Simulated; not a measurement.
# CsW, a composed functional: a self-consistent calculation at fixed positions

Program: an electronic-structure code (development build), plane waves with its own PAW datasets. The cell is a known structure type with other elements put in, at an estimated volume. It was generated, and needn't be a real material.

## Input

Lengths are in Å, energies in eV and positions fractional. Keys for the starting density, mixing and convergence are left out.

```yaml
crystal:
  lattice:
    - [0.0, 3.419664, 3.419664]
    - [3.419664, 0.0, 3.419664]
    - [3.419664, 3.419664, 0.0]
  atoms:
    - { symbol: Cs, position: [0.0, 0.0, 0.0] }
    - { symbol: W, position: [0.5, 0.5, 0.5] }
kpoints:
  mp_grid: { grid: [5, 5, 5], shift: [0.0, 0.0, 0.0] }
magnetization:
  spin_polarized: false
scf:
  occupations: { method: fermi_dirac }
  lower_state_search: "off"
hamiltonian:
  pseudopotentials: { kind: paw }
  xc: { exchange: r2scan, correlation: pbesol }
basis:
  ecutwfc: 500
```

## Result

- Free energy: -16096.8718 eV per cell, -8048.4359 eV per atom (its zero depends on the PAW datasets)
- Energy extrapolated to zero smearing: -16096.7825 eV per cell
- Valence electrons: 23
- k-points at the start of the run: 10
- Spin: not polarised

Electrons near each atom are the smooth valence density's integral over a sphere (radii in Å: Cs 1.40, W 1.40). The spheres may overlap, only waves up to 11 Å⁻¹ are summed, and the values aren't ionic charges.

| Atom | Electrons |
|---|---|
| Cs 1 | 6.72 |
| W 2 | 12.01 |

Long-wave Fourier components of the smooth valence density, as its integral over the cell times exp(-iG·r), in electrons:

| h k l | d, Å | Re | Im |
|---|---|---|---|
| 0 0 1 | 3.949 | -4.86 | 0.00 |
| 0 1 0 | 3.949 | -4.86 | 0.00 |
| 1 0 0 | 3.949 | -4.86 | 0.00 |
| 1 1 1 | 3.949 | -4.86 | 0.00 |
| 0 1 1 | 3.420 | 12.0 | 0.00 |
| 1 0 1 | 3.420 | 12.0 | 0.00 |
| 1 1 0 | 3.420 | 12.0 | 0.00 |
| 0 1 -1 | 2.418 | 7.22 | 0.00 |
| 1 0 -1 | 2.418 | 7.22 | 0.00 |
| 1 1 2 | 2.418 | 7.22 | 0.00 |
| 1 -1 0 | 2.418 | 7.22 | 0.00 |
| 1 2 1 | 2.418 | 7.22 | 0.00 |
| 2 1 1 | 2.418 | 7.22 | 0.00 |
| 0 1 2 | 2.062 | -3.41 | 0.00 |

This state isn't known to be the ground state.
